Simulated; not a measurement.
# Ni4Os6, r2SCAN: a self-consistent calculation at fixed positions

Program: an electronic-structure code (development build), plane waves with its own PAW datasets. The cell is a known structure type with other elements put in, at an estimated volume. It was generated, and needn't be a real material.

## Input

Lengths are in Å, energies in eV and positions fractional. Keys for the starting density, mixing and convergence are left out.

```yaml
crystal:
  lattice:
    - [2.879376, 4.987222, 0.0]
    - [-2.879376, 4.987222, 0.0]
    - [0.0, -3.324814, 5.230139]
  atoms:
    - { symbol: Ni, position: [0.3554, 0.3554, 0.0662] }
    - { symbol: Ni, position: [0.1446, 0.1446, 0.4338] }
    - { symbol: Ni, position: [0.6446, 0.6446, 0.9338] }
    - { symbol: Ni, position: [0.8554, 0.8554, 0.5662] }
    - { symbol: Os, position: [0.5543, 0.9457, 0.75] }
    - { symbol: Os, position: [0.25, 0.5543, 0.75] }
    - { symbol: Os, position: [0.9457, 0.25, 0.75] }
    - { symbol: Os, position: [0.4457, 0.0543, 0.25] }
    - { symbol: Os, position: [0.75, 0.4457, 0.25] }
    - { symbol: Os, position: [0.0543, 0.75, 0.25] }
kpoints:
  mp_grid: { grid: [4, 4, 4], shift: [0.0, 0.0, 0.5] }
magnetization:
  spin_polarized: false
scf:
  occupations: { method: fermi_dirac }
  lower_state_search: "off"
hamiltonian:
  pseudopotentials: { kind: paw }
  xc: r2scan
basis:
  ecutwfc: 500
```

## Result

- Free energy: -91750.6283 eV per cell, -9175.0628 eV per atom (its zero depends on the PAW datasets)
- Energy extrapolated to zero smearing: -91750.3687 eV per cell
- Valence electrons: 168
- k-points at the start of the run: 10
- Spin: not polarised

Electrons near each atom are the smooth valence density's integral over a sphere (radii in Å: Ni 1.38, Os 1.40). The spheres may overlap, only waves up to 11 Å⁻¹ are summed, and the values aren't ionic charges.

| Atom | Electrons |
|---|---|
| Ni 1 | 18.95 |
| Ni 2 | 18.95 |
| Ni 3 | 18.95 |
| Ni 4 | 18.95 |
| Os 5 | 14.87 |
| Os 6 | 14.87 |
| Os 7 | 14.87 |
| Os 8 | 14.87 |
| Os 9 | 14.87 |
| Os 10 | 14.87 |

Long-wave Fourier components of the smooth valence density, as its integral over the cell times exp(-iG·r), in electrons:

| h k l | d, Å | Re | Im |
|---|---|---|---|
| 1 1 0 | 4.209 | -22.8 | 0.00 |
| 0 1 -1 | 4.209 | -22.8 | 0.00 |
| 1 0 -1 | 4.209 | -22.8 | 0.00 |
| 0 1 1 | 3.083 | -42.3 | 0.00 |
| 1 0 1 | 3.083 | -42.3 | 0.00 |
| 1 1 -2 | 3.083 | -42.3 | 0.00 |
| 1 2 -1 | 2.879 | 28.3 | 0.00 |
| 2 1 -1 | 2.879 | 28.3 | 0.00 |
| 1 -1 0 | 2.879 | 28.3 | 0.00 |
| 0 0 2 | 2.615 | -12.3 | 0.00 |
| 1 2 0 | 2.522 | -37.0 | 0.00 |
| 1 2 -2 | 2.522 | 37.0 | 0.00 |
| 2 1 0 | 2.522 | 37.0 | 0.00 |
| 2 1 -2 | 2.522 | -37.0 | 0.00 |

This state isn't known to be the ground state.
